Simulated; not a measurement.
# Pt3Pb, PBE: a self-consistent calculation at fixed positions

Program: an electronic-structure code (development build), plane waves with its own PAW datasets. The cell matches entry 1538799 of the Crystallography Open Database, at 1.036 times its volume per atom.

## Input

Lengths are in Å, energies in eV and positions fractional. Keys for the starting density, mixing and convergence are left out.

```yaml
crystal:
  lattice:
    - [4.093536, 0.0, 0.0]
    - [0.0, 4.093536, 0.0]
    - [0.0, 0.0, 4.093536]
  atoms:
    - { symbol: Pt, position: [0.0, 0.5, 0.5] }
    - { symbol: Pt, position: [0.5, 0.0, 0.5] }
    - { symbol: Pt, position: [0.5, 0.5, 0.0] }
    - { symbol: Pb, position: [0.0, 0.0, 0.0] }
kpoints:
  mp_grid: { grid: [5, 5, 5], shift: [0.0, 0.0, 0.0] }
magnetization:
  spin_polarized: false
scf:
  occupations: { method: fermi_dirac, width: 0.0157 }
  lower_state_search: "off"
hamiltonian:
  pseudopotentials: { kind: paw }
  xc: pbe
basis:
  ecutwfc: 420
```

## Result

- Free energy: -49475.7176 eV per cell, -12368.9294 eV per atom (its zero depends on the PAW datasets)
- Energy extrapolated to zero smearing: -49475.7166 eV per cell
- Valence electrons: 68
- k-points at the start of the run: 10
- Spin: not polarised

Electrons near each atom are the smooth valence density's integral over a sphere (radii in Å: Pt 1.40, Pb 1.40). The spheres may overlap, only waves up to 11 Å⁻¹ are summed, and the values aren't ionic charges.

| Atom | Electrons |
|---|---|
| Pt 1 | 16.98 |
| Pt 2 | 16.98 |
| Pt 3 | 16.98 |
| Pb 4 | 12.17 |

Long-wave Fourier components of the smooth valence density, as its integral over the cell times exp(-iG·r), in electrons:

| h k l | d, Å | Re | Im |
|---|---|---|---|
| 0 0 1 | 4.093 | -3.92 | 0.00 |
| 0 1 0 | 4.093 | -3.92 | 0.00 |
| 1 0 0 | 4.093 | -3.92 | 0.00 |
| 0 1 1 | 2.895 | -3.32 | 0.00 |
| 0 1 -1 | 2.895 | -3.32 | 0.00 |
| 1 0 1 | 2.895 | -3.32 | 0.00 |
| 1 0 -1 | 2.895 | -3.32 | 0.00 |
| 1 1 0 | 2.895 | -3.32 | 0.00 |
| 1 -1 0 | 2.895 | -3.32 | 0.00 |
| 1 1 1 | 2.363 | 30.4 | 0.00 |
| 1 1 -1 | 2.363 | 30.4 | 0.00 |
| 1 -1 1 | 2.363 | 30.4 | 0.00 |
| 1 -1 -1 | 2.363 | 30.4 | 0.00 |
| 0 0 2 | 2.047 | 24.4 | 0.00 |

This state isn't known to be the ground state.
